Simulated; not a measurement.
# BaPtSi3, a composed functional: a self-consistent calculation at fixed positions

Program: an electronic-structure code (development build), plane waves with its own PAW datasets. The cell is a known structure type with other elements put in, at an estimated volume. It was generated, and needn't be a real material.

## Input

Lengths are in Å, energies in eV and positions fractional. Keys for the starting density, mixing and convergence are left out.

```yaml
crystal:
  lattice:
    - [0.0, 4.435412, 0.0]
    - [4.435412, 0.0, 0.0]
    - [2.217706, 2.217706, -4.973316]
  atoms:
    - { symbol: Ba, position: [0.0, 0.0, 0.0] }
    - { symbol: Pt, position: [0.6479, 0.6479, 0.7042] }
    - { symbol: Si, position: [0.4004, 0.4004, 0.1992] }
    - { symbol: Si, position: [0.7537, 0.2537, 0.4926] }
    - { symbol: Si, position: [0.2537, 0.7537, 0.4926] }
kpoints:
  mp_grid: { grid: [3, 3, 2], shift: [0, 0, 0] }
magnetization:
  spin_polarized: false
scf:
  occupations: { method: gaussian, width: 0.0606 }
hamiltonian:
  pseudopotentials: { kind: paw }
  xc:
    exchange: pbe
    correlation: pbe
    exx: { coeff: 0.27, omega: 0.121 }
basis:
  ecutwfc: 420
```

## Result

The hybrid ran on the mesh above. Its free energy and density were then corrected to a 5×5×4 mesh, by adding the change that a PBE run showed between the two meshes.

- Free energy: -20392.4132 eV per cell, -4078.4826 eV per atom (its zero depends on the PAW datasets)
- Valence electrons: 40
- k-points at the start of the run: 8
- Spin: not polarised

Electrons near each atom are the smooth valence density's integral over a sphere (radii in Å: Ba 1.40, Pt 1.40, Si 1.40). The spheres may overlap, only waves up to 11 Å⁻¹ are summed, and the values aren't ionic charges.

| Atom | Electrons |
|---|---|
| Ba 1 | 7.47 |
| Pt 2 | 17.31 |
| Si 3 | 3.35 |
| Si 4 | 3.39 |
| Si 5 | 3.39 |

Long-wave Fourier components of the smooth valence density, as its integral over the cell times exp(-iG·r), in electrons:

| h k l | d, Å | Re | Im |
|---|---|---|---|
| 0 0 1 | 4.973 | -1.89 | 11.6 |
| 0 1 0 | 4.051 | -4.40 | 9.71 |
| 0 1 1 | 4.051 | -4.39 | -9.71 |
| 1 0 0 | 4.051 | -4.40 | 9.71 |
| 1 0 1 | 4.051 | -4.39 | -9.71 |
| 1 1 1 | 3.136 | 13.8 | 0.00 |
| 1 -1 0 | 3.136 | 13.8 | 0.00 |
| 0 1 2 | 2.656 | 11.8 | -2.64 |
| 0 1 -1 | 2.656 | 11.8 | 2.63 |
| 1 0 2 | 2.656 | 11.8 | -2.64 |
| 1 0 -1 | 2.656 | 11.8 | 2.63 |
| 1 1 0 | 2.653 | 1.39 | -8.57 |
| 1 1 2 | 2.653 | 1.40 | 8.58 |
| 1 -1 1 | 2.653 | 1.39 | 8.56 |

This state isn't known to be the ground state.
